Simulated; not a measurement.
# Si4Lu2Rh4, PBE: a self-consistent calculation at fixed positions

Program: an electronic-structure code (development build), plane waves with its own PAW datasets. The cell is a slab in vacuum. It was generated, and needn't be a real material.

## Input

Lengths are in Å, energies in eV and positions fractional. Keys for the starting density, mixing and convergence are left out.

```yaml
crystal:
  lattice:
    - [8.104333, 0.0, 0.0]
    - [-0.99396, 3.897496, 0.0]
    - [0.0, 0.0, 13.468777]
  atoms:
    - { symbol: Si, position: [0.987845, 0.4328, 0.133699], spin: 0.0 }
    - { symbol: Si, position: [0.584077, 0.299776, 0.325198], spin: 0.0 }
    - { symbol: Si, position: [0.351027, 0.172658, 0.159867], spin: 0.0 }
    - { symbol: Si, position: [0.762336, 0.377646, 0.003759], spin: 0.0 }
    - { symbol: Lu, position: [0.648669, 0.772857, 0.15983], spin: 0.0 }
    - { symbol: Lu, position: [0.290345, 0.618672, 0.348814], spin: 0.0 }
    - { symbol: Rh, position: [0.247958, 0.743295, 0.08749], spin: 1.0 }
    - { symbol: Rh, position: [0.893503, 0.416268, 0.281188], spin: -1.0 }
    - { symbol: Rh, position: [0.646015, 0.876292, 0.379651], spin: 1.0 }
    - { symbol: Rh, position: [0.044186, 0.991946, 0.204056], spin: -1.0 }
kpoints:
  mp_grid: { grid: [3, 5, 1], shift: [0.0, 0.5, 0.0] }
magnetization:
  spin_polarized: true
scf:
  occupations: { method: gaussian, width: 0.1008 }
hamiltonian:
  pseudopotentials: { kind: paw }
  xc: pbe
basis:
  ecutwfc: 420
```

## Result

- Free energy: -57616.7433 eV per cell, -5761.6743 eV per atom (its zero depends on the PAW datasets)
- Energy extrapolated to zero smearing: -57616.7235 eV per cell
- Valence electrons: 134
- k-points at the start of the run: 8
- Spin: collinear, with every site's spin moment under 0.01 μB

Electrons near each atom are the smooth valence density's integral over a sphere (radii in Å: Si 1.40, Lu 1.40, Rh 1.40). The spheres may overlap, only waves up to 11 Å⁻¹ are summed, and the values aren't ionic charges.

| Atom | Electrons |
|---|---|
| Si 1 | 4.47 |
| Si 2 | 4.13 |
| Si 3 | 4.06 |
| Si 4 | 2.88 |
| Lu 5 | 22.79 |
| Lu 6 | 22.67 |
| Rh 7 | 16.57 |
| Rh 8 | 16.49 |
| Rh 9 | 16.50 |
| Rh 10 | 16.64 |

Long-wave Fourier components of the smooth valence density, as its integral over the cell times exp(-iG·r), in electrons:

| h k l | d, Å | Re | Im |
|---|---|---|---|
| 0 0 1 | 13.469 | 9.14 | -102 |
| 1 0 0 | 7.853 | -2.76 | 1.20 |
| 1 0 1 | 6.784 | 10.3 | -3.46 |
| 1 0 -1 | 6.784 | 4.77 | 0.66 |
| 0 0 2 | 6.734 | -36.9 | -3.49 |
| 1 0 2 | 5.112 | -10.8 | -17.3 |
| 1 0 -2 | 5.112 | -16.1 | 0.11 |
| 0 0 3 | 4.490 | 4.58 | -13.7 |
| 2 0 0 | 3.926 | -24.3 | -15.5 |
| 1 0 3 | 3.898 | -16.8 | 9.07 |
| 1 0 -3 | 3.898 | 8.87 | -38.7 |
| 0 1 0 | 3.897 | -3.75 | 42.8 |
| 1 -1 0 | 3.896 | -9.70 | 33.7 |
| 2 0 1 | 3.770 | -11.2 | 3.48 |

This state isn't known to be the ground state.
